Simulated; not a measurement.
# ZnP2Rb4, a composed functional: a self-consistent calculation at fixed positions

Program: an electronic-structure code (development build), plane waves with its own PAW datasets. The cell is a known structure type with other elements put in, at an estimated volume, with no exact symmetry. It was generated, and needn't be a real material.

## Input

Lengths are in Å, energies in eV and positions fractional. Keys for the starting density, mixing and convergence are left out.

```yaml
crystal:
  lattice:
    - [5.83527517, -0.09272978, -0.06754806]
    - [-2.99794396, 5.16878925, 0.02155664]
    - [-0.05022237, -3.43661717, 9.02532603]
  atoms:
    - { symbol: Zn, position: [0.9967, 0.983328, 0.008269] }
    - { symbol: P, position: [0.094984, 0.19303, 0.253147] }
    - { symbol: P, position: [0.899935, 0.837036, 0.752513] }
    - { symbol: Rb, position: [0.378566, 0.769819, 0.153559] }
    - { symbol: Rb, position: [0.59898, 0.209442, 0.824298] }
    - { symbol: Rb, position: [0.216486, 0.414209, 0.624197] }
    - { symbol: Rb, position: [0.792897, 0.596816, 0.381308] }
kpoints:
  mp_grid: { grid: [4, 4, 2], shift: [0.0, 0.0, 0.0] }
magnetization:
  spin_polarized: false
scf:
  occupations: { method: fermi_dirac, width: 0.0793 }
  lower_state_search: "off"
hamiltonian:
  pseudopotentials: { kind: paw }
  xc:
    exchange: { pbe: { weight: 1.0, kappa: 0.585, mu: 0.2647 } }
    correlation: pbe
basis:
  ecutwfc: 420
```

## Result

- Free energy: -18002.4130 eV per cell, -2571.7733 eV per atom (its zero depends on the PAW datasets)
- Energy extrapolated to zero smearing: -18002.4111 eV per cell
- Valence electrons: 58
- k-points at the start of the run: 20
- Spin: not polarised

Electrons near each atom are the smooth valence density's integral over a sphere (radii in Å: Zn 1.40, P 1.39, Rb 1.40). The spheres may overlap, only waves up to 11 Å⁻¹ are summed, and the values aren't ionic charges.

| Atom | Electrons |
|---|---|
| Zn 1 | 11.37 |
| P 2 | 4.39 |
| P 3 | 4.34 |
| Rb 4 | 7.46 |
| Rb 5 | 7.47 |
| Rb 6 | 7.46 |
| Rb 7 | 7.46 |

Long-wave Fourier components of the smooth valence density, as its integral over the cell times exp(-iG·r), in electrons:

| h k l | d, Å | Re | Im |
|---|---|---|---|
| 0 0 1 | 9.015 | 8.00 | 0.18 |
| 1 -1 0 | 5.064 | 11.2 | -0.18 |
| 0 1 -1 | 5.036 | 10.4 | 1.10 |
| 1 0 0 | 4.897 | 9.64 | -0.46 |
| 0 1 0 | 4.780 | 5.07 | 1.28 |
| 1 -1 1 | 4.775 | 4.26 | -0.76 |
| 1 0 -1 | 4.725 | 5.61 | 0.99 |
| 0 0 2 | 4.508 | -2.46 | -1.61 |
| 1 -1 -1 | 4.126 | 0.65 | 0.12 |
| 0 1 -2 | 4.093 | 1.62 | 2.94 |
| 1 0 1 | 3.978 | 1.22 | -2.02 |
| 1 0 -2 | 3.714 | 24.8 | 0.31 |
| 0 1 1 | 3.709 | 24.5 | 1.80 |
| 1 -1 2 | 3.693 | 24.0 | -0.96 |

This state isn't known to be the ground state.
